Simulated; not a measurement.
# La2Pd4Si4, PBE: a self-consistent calculation at fixed positions

Program: an electronic-structure code (development build), plane waves with its own PAW datasets. The cell is strained, with displaced atoms. It was generated, and needn't be a real material.

## Input

Lengths are in Å, energies in eV and positions fractional. Keys for the starting density, mixing and convergence are left out.

```yaml
crystal:
  lattice:
    - [-2.138659, 6.257582, 4.877158]
    - [4.292343, 0.022122, -0.022262]
    - [2.182902, 2.217255, -5.028902]
  atoms:
    - { symbol: La, position: [0.996179, 0.997447, 0.996618] }
    - { symbol: La, position: [0.489132, 0.006201, 0.500821] }
    - { symbol: Pd, position: [0.372206, 0.273057, 0.858022] }
    - { symbol: Pd, position: [0.86767, 0.253474, 0.375007] }
    - { symbol: Pd, position: [0.127346, 0.742719, 0.6383] }
    - { symbol: Pd, position: [0.628466, 0.720942, 0.123109] }
    - { symbol: Si, position: [0.180155, 0.376562, 0.433989] }
    - { symbol: Si, position: [0.684172, 0.365551, 0.934127] }
    - { symbol: Si, position: [0.308097, 0.623536, 0.071982] }
    - { symbol: Si, position: [0.821171, 0.631918, 0.556126] }
kpoints:
  mp_grid: { grid: [3, 5, 4], shift: [0.0, 0.5, 0.5] }
magnetization:
  spin_polarized: false
scf:
  occupations: { method: fermi_dirac }
  lower_state_search: "off"
hamiltonian:
  pseudopotentials: { kind: paw }
  xc: pbe
basis:
  ecutwfc: 420
```

## Result

- Free energy: -42943.8913 eV per cell, -4294.3891 eV per atom (its zero depends on the PAW datasets)
- Energy extrapolated to zero smearing: -42943.8053 eV per cell
- Valence electrons: 110
- k-points at the start of the run: 30
- Spin: not polarised

Electrons near each atom are the smooth valence density's integral over a sphere (radii in Å: La 1.40, Pd 1.40, Si 1.40). The spheres may overlap, only waves up to 11 Å⁻¹ are summed, and the values aren't ionic charges.

| Atom | Electrons |
|---|---|
| La 1 | 8.23 |
| La 2 | 8.22 |
| Pd 3 | 17.52 |
| Pd 4 | 17.57 |
| Pd 5 | 17.57 |
| Pd 6 | 17.52 |
| Si 7 | 3.63 |
| Si 8 | 3.60 |
| Si 9 | 3.55 |
| Si 10 | 3.65 |

Long-wave Fourier components of the smooth valence density, as the integral over the cell of the density times exp(-iG·r), in electrons:

| h k l | d, Å | Re | Im |
|---|---|---|---|
| 1 0 0 | 7.697 | 0.08 | -0.08 |
| 0 0 1 | 5.316 | -0.24 | 2.07 |
| 1 0 -1 | 4.977 | -46.1 | 0.70 |
| 1 -1 -1 | 3.956 | 10.6 | 0.31 |
| 1 0 1 | 3.948 | 9.90 | 0.61 |
| 0 1 0 | 3.927 | 0.89 | -0.26 |
| 2 0 0 | 3.849 | 3.61 | 0.91 |
| 0 1 1 | 3.792 | -2.35 | 2.36 |
| 1 -1 0 | 3.750 | 1.81 | -1.05 |
| 2 0 -1 | 3.555 | 0.37 | -3.47 |
| 2 -1 -1 | 3.296 | -1.69 | 2.15 |
| 1 1 0 | 3.291 | 2.61 | 0.55 |
| 1 1 1 | 3.030 | -34.4 | -1.02 |
| 2 -1 0 | 2.999 | -34.0 | 0.97 |

This state isn't known to be the ground state.
